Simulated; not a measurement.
# Si2Os2Dy, PBE: a self-consistent calculation at fixed positions

Program: an electronic-structure code (development build), plane waves with its own PAW datasets. The cell is a known structure type with other elements put in, then strained and with its atoms displaced. It was generated, and needn't be a real material.

## Input

Lengths are in Å, energies in eV and positions fractional. Keys for the starting density, mixing and convergence are left out.

```yaml
crystal:
  lattice:
    - [0.029544, 4.023671, 0.059485]
    - [4.160198, 0.029544, 0.033144]
    - [2.055887, 1.956642, -4.84438]
  atoms:
    - { symbol: Si, position: [0.389576, 0.382146, 0.285809] }
    - { symbol: Si, position: [0.593043, 0.604273, 0.7198] }
    - { symbol: Os, position: [0.733582, 0.335664, 0.467686] }
    - { symbol: Os, position: [0.288566, 0.778257, 0.462165] }
    - { symbol: Dy, position: [0.983879, 0.008629, 0.01313] }
kpoints:
  mp_grid: { grid: [5, 5, 4], shift: [0.5, 0.5, 0.0] }
magnetization:
  spin_polarized: false
scf:
  occupations: { method: fermi_dirac }
  lower_state_search: "off"
hamiltonian:
  pseudopotentials: { kind: paw }
  xc: pbe
basis:
  ecutwfc: 420
```

## Result

- Free energy: -34641.0435 eV per cell, -6928.2087 eV per atom (its zero depends on the PAW datasets)
- Energy extrapolated to zero smearing: -34640.6465 eV per cell
- Valence electrons: 60
- k-points at the start of the run: 51
- Spin: not polarised

Electrons near each atom are the smooth valence density's integral over a sphere (radii in Å: Si 1.40, Os 1.40, Dy 1.40). The spheres may overlap, only waves up to 11 Å⁻¹ are summed, and the values aren't ionic charges.

| Atom | Electrons |
|---|---|
| Si 1 | 5.29 |
| Si 2 | 4.66 |
| Os 3 | 15.75 |
| Os 4 | 15.52 |
| Dy 5 | 17.95 |

Long-wave Fourier components of the smooth valence density, as its integral over the cell times exp(-iG·r), in electrons:

| h k l | d, Å | Re | Im |
|---|---|---|---|
| 0 0 1 | 4.889 | -9.80 | -6.98 |
| 0 1 0 | 3.849 | 8.01 | 0.49 |
| 0 1 1 | 3.806 | 17.2 | -2.62 |
| 1 0 0 | 3.758 | 7.71 | 1.62 |
| 1 0 1 | 3.682 | 16.4 | 0.74 |
| 1 1 1 | 2.912 | -3.20 | 3.40 |
| 1 -1 0 | 2.871 | -1.62 | -2.82 |
| 0 1 -1 | 2.585 | 14.5 | -1.01 |
| 1 0 -1 | 2.569 | 14.8 | 1.22 |
| 0 1 2 | 2.546 | 8.84 | -2.67 |
| 1 1 0 | 2.538 | 25.0 | -5.69 |
| 1 0 2 | 2.497 | 10.1 | -1.41 |
| 1 -1 -1 | 2.486 | 23.9 | 3.55 |
| 1 1 2 | 2.467 | 24.3 | -1.17 |

This state isn't known to be the ground state.
